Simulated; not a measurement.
# Ni2Ca2Cd2O2, r2SCAN +U: a self-consistent calculation at fixed positions

Program: an electronic-structure code (development build), plane waves with its own PAW datasets. The cell is a known structure type with other elements put in, at an estimated volume. It was generated, and needn't be a real material.

## Input

Lengths are in Å, energies in eV and positions fractional. Keys for the starting density, mixing and convergence are left out.

```yaml
crystal:
  lattice:
    - [1.885574, 3.265909, 0.0]
    - [-1.885574, 3.265909, 0.0]
    - [0.0, 0.0, 11.407221]
  atoms:
    - { symbol: Ni, position: [0.0, 0.0, 0.44016], spin: 2.0 }
    - { symbol: Ni, position: [0.0, 0.0, 0.94016], spin: -2.0 }
    - { symbol: Ca, position: [0.33333, 0.33334, 0.70707] }
    - { symbol: Ca, position: [0.66667, 0.66666, 0.20707] }
    - { symbol: Cd, position: [0.66667, 0.66666, 0.52821] }
    - { symbol: Cd, position: [0.33333, 0.33334, 0.02821] }
    - { symbol: O, position: [0.0, 0.0, 0.2756] }
    - { symbol: O, position: [0.0, 0.0, 0.7756] }
kpoints:
  mp_grid: { grid: [6, 6, 2], shift: [0.0, 0.0, 0.5] }
magnetization:
  spin_polarized: true
  magnetic_field: 4.13
scf:
  occupations: { method: fermi_dirac, width: 0.132 }
hamiltonian:
  pseudopotentials: { kind: paw }
  xc: r2scan
  hubbard:
    projectors: all-electron-ortho-atomic
    sites: [{ species: Ni, l: d, u_eff: 3.16 }]
basis:
  ecutwfc: 500
```

## Result

- Free energy: -33007.3482 eV per cell, -4125.9185 eV per atom (its zero depends on the PAW datasets)
- Energy extrapolated to zero smearing: -33007.2781 eV per cell
- Valence electrons: 108
- k-points at the start of the run: 10
- Spin: collinear
- Total spin moment of the cell: about 0.0 μB

Electrons near each atom are the smooth valence density's integral over a sphere (radii in Å: Ni 1.38, Ca 1.40, Cd 1.40, O 0.95). The spheres may overlap, only waves up to 11 Å⁻¹ are summed, and the values aren't ionic charges. The spin moments are the program's own, from other spheres that don't overlap.

| Atom | Electrons | Spin moment, μB |
|---|---|---|
| Ni 1 | 17.85 | 0.79 |
| Ni 2 | 17.85 | -0.79 |
| Ca 3 | 8.59 | 0.00 |
| Ca 4 | 8.59 | 0.00 |
| Cd 5 | 19.04 | 0.00 |
| Cd 6 | 19.04 | 0.00 |
| O 7 | 5.68 | -0.02 |
| O 8 | 5.68 | 0.02 |

Long-wave Fourier components of the smooth valence density, as its integral over the cell times exp(-iG·r), in electrons:

| h k l | d, Å | Re | Im |
|---|---|---|---|
| 0 0 2 | 5.704 | 32.6 | 5.42 |
| 0 1 0 | 3.266 | 17.7 | 0.00 |
| 1 0 0 | 3.266 | 17.7 | 0.00 |
| 1 1 0 | 3.266 | 17.7 | 0.00 |
| 0 1 1 | 3.140 | 5.51 | -20.8 |
| 0 1 -1 | 3.140 | -5.51 | -20.8 |
| 1 0 1 | 3.140 | 5.51 | -20.8 |
| 1 0 -1 | 3.140 | -5.51 | -20.8 |
| 1 1 1 | 3.140 | -5.51 | 20.8 |
| 1 1 -1 | 3.140 | 5.51 | 20.8 |
| 0 0 4 | 2.852 | 34.0 | 13.8 |
| 0 1 2 | 2.834 | 3.51 | 28.0 |
| 0 1 -2 | 2.834 | 3.51 | -28.0 |
| 1 0 2 | 2.834 | 3.51 | 28.0 |

This state isn't known to be the ground state.
